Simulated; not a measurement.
# Ce2Cl6, PBE +U: a self-consistent calculation at fixed positions

Program: an electronic-structure code (development build), plane waves with its own PAW datasets. The cell is a known structure type with other elements put in, at an estimated volume. It was generated, and needn't be a real material.

## Input

Lengths are in Å, energies in eV and positions fractional. Keys for the starting density, mixing and convergence are left out.

```yaml
crystal:
  lattice:
    - [3.46078674, 5.97428161, 0.0]
    - [3.46078674, -5.97428161, 0.0]
    - [2.28793393, 0.0, -6.00691556]
  atoms:
    - { symbol: Ce, position: [0.1662, 0.8338, 0.0], spin: 1.0 }
    - { symbol: Ce, position: [0.8338, 0.1662, 0.0], spin: -1.0 }
    - { symbol: Cl, position: [0.2199, 0.2199, 0.7525] }
    - { symbol: Cl, position: [0.7801, 0.7801, 0.2475] }
    - { symbol: Cl, position: [0.4187, 0.0635, 0.2463] }
    - { symbol: Cl, position: [0.9365, 0.5813, 0.7537] }
    - { symbol: Cl, position: [0.5813, 0.9365, 0.7537] }
    - { symbol: Cl, position: [0.0635, 0.4187, 0.2463] }
kpoints:
  mp_grid: { grid: [3, 3, 3], shift: [0.0, 0.0, 0.0] }
magnetization:
  spin_polarized: true
scf:
  occupations: { method: fermi_dirac }
hamiltonian:
  pseudopotentials: { kind: paw }
  xc: pbe
  hubbard:
    projectors: all-electron-ortho-atomic
    sites:
      - { species: Ce, l: f, u_eff: 2.23 }
      - { species: Cl, l: p, u_eff: 0.0 }
    v: [{ species: [Ce, Cl], l: [f, p], v: 0.51, r_cut: 3.19 }]
basis:
  ecutwfc: 420
```

## Result

- Free energy: -19644.9982 eV per cell, -2455.6248 eV per atom (its zero depends on the PAW datasets)
- Energy extrapolated to zero smearing: -19644.9982 eV per cell
- Valence electrons: 66
- k-points at the start of the run: 10
- Spin: collinear
- Total spin moment of the cell: about 0.0 μB

Electrons near each atom are the smooth valence density's integral over a sphere (radii in Å: Ce 1.40, Cl 1.28). The spheres may overlap, only waves up to 11 Å⁻¹ are summed, and the values aren't ionic charges. The spin moments are the program's own, from other spheres that don't overlap.

| Atom | Electrons | Spin moment, μB |
|---|---|---|
| Ce 1 | 9.40 | 0.96 |
| Ce 2 | 9.40 | -0.96 |
| Cl 3 | 6.28 | 0.00 |
| Cl 4 | 6.28 | 0.00 |
| Cl 5 | 6.28 | 0.00 |
| Cl 6 | 6.28 | 0.00 |
| Cl 7 | 6.28 | 0.00 |
| Cl 8 | 6.28 | 0.00 |

Long-wave Fourier components of the smooth valence density, as the integral over the cell of the density times exp(-iG·r), in electrons:

| h k l | d, Å | Re | Im |
|---|---|---|---|
| 0 0 1 | 6.007 | 18.8 | 0.00 |
| 1 -1 0 | 5.974 | -11.5 | 0.00 |
| 0 1 0 | 5.688 | 11.5 | 0.00 |
| 1 0 0 | 5.688 | 11.5 | 0.00 |
| 0 1 1 | 4.981 | 9.25 | 0.00 |
| 1 0 1 | 4.981 | 9.25 | 0.00 |
| 1 -1 1 | 4.236 | -7.11 | 0.00 |
| 1 -1 -1 | 4.236 | -7.11 | 0.00 |
| 0 1 -1 | 3.605 | 5.16 | 0.00 |
| 1 0 -1 | 3.605 | 5.16 | 0.00 |
| 1 1 1 | 3.397 | 11.7 | 0.00 |
| 1 -2 0 | 3.392 | -10.3 | 0.00 |
| 2 -1 0 | 3.392 | -10.3 | 0.00 |
| 1 1 0 | 3.234 | -12.3 | 0.00 |

This state isn't known to be the ground state. An open f shell has many self-consistent states, and a run often ends in a higher one.
